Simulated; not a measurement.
# Cl6Gd4, r2SCAN +U: a self-consistent calculation at fixed positions

Program: an electronic-structure code (development build), plane waves with its own PAW datasets. The cell is strained, with displaced atoms. It was generated, and needn't be a real material.

## Input

Lengths are in Å, energies in eV and positions fractional. Keys for the starting density, mixing and convergence are left out.

```yaml
crystal:
  lattice:
    - [0.02551, 3.951572, -0.002903]
    - [7.513913, -1.925909, -0.027584]
    - [-2.814277, 1.963543, -9.233507]
  atoms:
    - { symbol: Cl, position: [0.641829, 0.798302, 0.468269] }
    - { symbol: Cl, position: [0.324304, 0.196286, 0.512481] }
    - { symbol: Cl, position: [0.759319, 0.658527, 0.118556] }
    - { symbol: Cl, position: [0.21724, 0.344405, 0.873774] }
    - { symbol: Gd, position: [0.414318, 0.791426, 0.957163], spin: 7.0 }
    - { symbol: Gd, position: [0.577748, 0.235524, 0.046435], spin: 7.0 }
    - { symbol: Cl, position: [0.941892, 0.632372, 0.735054] }
    - { symbol: Cl, position: [0.063358, 0.340112, 0.27242] }
    - { symbol: Gd, position: [0.144445, 0.983819, 0.714166], spin: 7.0 }
    - { symbol: Gd, position: [0.8601, 0.004769, 0.277708], spin: 7.0 }
kpoints:
  mp_grid: { grid: [5, 3, 2], shift: [0.5, 0.0, 0.5] }
magnetization:
  spin_polarized: true
scf:
  occupations: { method: gaussian, width: 0.0605 }
hamiltonian:
  pseudopotentials: { kind: paw }
  xc: r2scan
  hubbard:
    projectors: all-electron-ortho-atomic
    sites: [{ species: Gd, l: f, u: 5.91, j: 0.79 }]
basis:
  ecutwfc: 500
```

## Result

- Free energy: -43906.1893 eV per cell, -4390.6189 eV per atom (its zero depends on the PAW datasets)
- Energy extrapolated to zero smearing: -43906.1893 eV per cell
- Valence electrons: 114
- k-points at the start of the run: 15
- Spin: collinear
- Total spin moment of the cell: about 0.0 μB

Electrons near each atom are the smooth valence density's integral over a sphere (radii in Å: Cl 1.28, Gd 1.40). The spheres may overlap, only waves up to 11 Å⁻¹ are summed, and the values aren't ionic charges. The spin moments are the program's own, from other spheres that don't overlap.

| Atom | Electrons | Spin moment, μB |
|---|---|---|
| Cl 1 | 6.24 | 0.02 |
| Cl 2 | 6.23 | 0.02 |
| Cl 3 | 6.32 | -0.02 |
| Cl 4 | 6.29 | -0.01 |
| Gd 5 | 15.64 | 7.16 |
| Gd 6 | 15.64 | 7.18 |
| Cl 7 | 6.25 | -0.01 |
| Cl 8 | 6.30 | -0.01 |
| Gd 9 | 15.56 | -7.12 |
| Gd 10 | 15.66 | -7.06 |

Long-wave Fourier components of the smooth valence density, as its integral over the cell times exp(-iG·r), in electrons:

| h k l | d, Å | Re | Im |
|---|---|---|---|
| 0 0 1 | 9.243 | 20.3 | -1.05 |
| 0 1 0 | 7.205 | 27.0 | 0.13 |
| 0 1 -1 | 6.699 | 3.04 | 0.78 |
| 0 1 1 | 5.022 | -17.7 | -0.85 |
| 0 0 2 | 4.621 | -1.57 | -0.04 |
| 0 1 -2 | 4.530 | -6.02 | -0.33 |
| 1 0 0 | 3.801 | -1.47 | -1.33 |
| 1 -1 1 | 3.779 | 1.64 | -4.20 |
| 0 2 -1 | 3.743 | -19.2 | 1.06 |
| 1 0 1 | 3.689 | 6.79 | 1.75 |
| 1 -1 0 | 3.665 | 8.33 | -1.06 |
| 0 2 0 | 3.602 | -10.5 | 4.81 |
| 0 1 2 | 3.462 | -15.6 | -0.31 |
| 1 0 -1 | 3.364 | -41.3 | -0.06 |

This state isn't known to be the ground state.
